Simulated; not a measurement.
# Ca3P2O8N, PBEsol: a self-consistent calculation at fixed positions

Program: an electronic-structure code (development build), plane waves with its own PAW datasets. The cell is a crystal's, with a point defect. It was generated, and needn't be a real material.

## Input

Lengths are in Å, energies in eV and positions fractional. Keys for the starting density, mixing and convergence are left out.

```yaml
crystal:
  lattice:
    - [5.172562, -0.00016, 0.000276]
    - [-2.58642, 4.479239, 2.4e-05]
    - [-2.585999, 1.493356, 6.133596]
  atoms:
    - { symbol: Ca, position: [0.974679, 0.98372, 0.993336] }
    - { symbol: Ca, position: [0.191908, 0.804018, 0.613685] }
    - { symbol: Ca, position: [0.82876, 0.22963, 0.391965] }
    - { symbol: P, position: [0.362283, 0.609409, 0.192468] }
    - { symbol: P, position: [0.614388, 0.405981, 0.787398] }
    - { symbol: O, position: [0.34994, 0.697194, 0.970408] }
    - { symbol: O, position: [0.649792, 0.326651, 0.044191] }
    - { symbol: O, position: [0.265622, 0.712953, 0.29844] }
    - { symbol: O, position: [0.264757, 0.235632, 0.297198] }
    - { symbol: O, position: [0.777264, 0.751141, 0.294822] }
    - { symbol: O, position: [0.696984, 0.274541, 0.696407] }
    - { symbol: O, position: [0.255597, 0.246205, 0.726401] }
    - { symbol: O, position: [0.735152, 0.750118, 0.723107] }
    - { symbol: "N", position: [0.692303, 0.589399, 0.5401] }
kpoints:
  mp_grid: { grid: [4, 4, 3], shift: [0.0, 0.0, 0.5] }
magnetization:
  spin_polarized: false
scf:
  occupations: { method: fermi_dirac }
  lower_state_search: "off"
hamiltonian:
  pseudopotentials: { kind: paw }
  xc: pbesol
basis:
  ecutwfc: 420
```

## Result

- Free energy: -11726.5276 eV per cell, -837.6091 eV per atom (its zero depends on the PAW datasets)
- Energy extrapolated to zero smearing: -11726.4419 eV per cell
- Valence electrons: 93
- k-points at the start of the run: 26
- Spin: not polarised

Electrons near each atom are the smooth valence density's integral over a sphere (radii in Å: Ca 1.40, P 1.39, O 0.95, N 1.02). The spheres may overlap, only waves up to 11 Å⁻¹ are summed, and the values aren't ionic charges.

| Atom | Electrons |
|---|---|
| Ca 1 | 8.68 |
| Ca 2 | 8.79 |
| Ca 3 | 8.60 |
| P 4 | 10.16 |
| P 5 | 11.57 |
| O 6 | 6.06 |
| O 7 | 5.83 |
| O 8 | 6.09 |
| O 9 | 5.79 |
| O 10 | 5.75 |
| O 11 | 6.21 |
| O 12 | 5.91 |
| O 13 | 6.02 |
| N 14 | 5.30 |

Long-wave Fourier components of the smooth valence density, as its integral over the cell times exp(-iG·r), in electrons:

| h k l | d, Å | Re | Im |
|---|---|---|---|
| 0 0 1 | 6.134 | -4.21 | 1.55 |
| 1 -1 -1 | 4.352 | -5.41 | 1.16 |
| 1 0 0 | 4.352 | -0.91 | 3.76 |
| 0 1 0 | 4.352 | -2.97 | 2.98 |
| 1 -1 0 | 4.028 | 5.90 | -5.19 |
| 0 1 1 | 4.027 | 4.29 | 0.40 |
| 1 0 -1 | 4.027 | 1.30 | 0.03 |
| 1 0 1 | 3.209 | -5.39 | -4.72 |
| 1 -1 -2 | 3.209 | 3.60 | -0.88 |
| 0 1 -1 | 3.209 | 1.88 | -0.75 |
| 0 0 2 | 3.067 | -7.51 | -0.56 |
| 1 -1 1 | 2.844 | 11.1 | 5.02 |
| 0 1 2 | 2.844 | 6.59 | 3.64 |
| 1 0 -2 | 2.843 | 4.64 | 0.77 |

This state isn't known to be the ground state.
